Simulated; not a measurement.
# TlBi, PBE: a self-consistent calculation at fixed positions

Program: an electronic-structure code (development build), plane waves with its own PAW datasets. The cell is a known structure type with other elements put in, at an estimated volume. It was generated, and needn't be a real material.

## Input

Lengths are in Å, energies in eV and positions fractional. Keys for the starting density, mixing and convergence are left out.

```yaml
crystal:
  lattice:
    - [3.949638, 0.0, 0.0]
    - [0.0, 3.949638, 0.0]
    - [0.0, 0.0, 3.949638]
  atoms:
    - { symbol: Tl, position: [0.0, 0.0, 0.0] }
    - { symbol: Bi, position: [0.5, 0.5, 0.5] }
kpoints:
  mp_grid: { grid: [5, 5, 5], shift: [0.5, 0.5, 0.5] }
magnetization:
  spin_polarized: false
scf:
  occupations: { method: fermi_dirac }
  lower_state_search: "off"
hamiltonian:
  pseudopotentials: { kind: paw }
  xc: pbe
basis:
  ecutwfc: 420
```

## Result

- Free energy: -23840.4666 eV per cell, -11920.2333 eV per atom (its zero depends on the PAW datasets)
- Energy extrapolated to zero smearing: -23840.4357 eV per cell
- Valence electrons: 28
- k-points at the start of the run: 10
- Spin: not polarised

Electrons near each atom are the smooth valence density's integral over a sphere (radii in Å: Tl 1.40, Bi 1.40). The spheres may overlap, only waves up to 11 Å⁻¹ are summed, and the values aren't ionic charges.

| Atom | Electrons |
|---|---|
| Tl 1 | 11.24 |
| Bi 2 | 12.72 |

Long-wave Fourier components of the smooth valence density, as its integral over the cell times exp(-iG·r), in electrons:

| h k l | d, Å | Re | Im |
|---|---|---|---|
| 0 0 1 | 3.950 | -1.25 | 0.00 |
| 0 1 0 | 3.950 | -1.25 | 0.00 |
| 1 0 0 | 3.950 | -1.25 | 0.00 |
| 0 1 1 | 2.793 | 13.6 | 0.00 |
| 0 1 -1 | 2.793 | 13.6 | 0.00 |
| 1 0 1 | 2.793 | 13.6 | 0.00 |
| 1 0 -1 | 2.793 | 13.6 | 0.00 |
| 1 1 0 | 2.793 | 13.6 | 0.00 |
| 1 -1 0 | 2.793 | 13.6 | 0.00 |
| 1 1 1 | 2.280 | -0.67 | 0.00 |
| 1 1 -1 | 2.280 | -0.67 | 0.00 |
| 1 -1 1 | 2.280 | -0.67 | 0.00 |
| 1 -1 -1 | 2.280 | -0.67 | 0.00 |
| 0 0 2 | 1.975 | 7.99 | 0.00 |

This state isn't known to be the ground state.
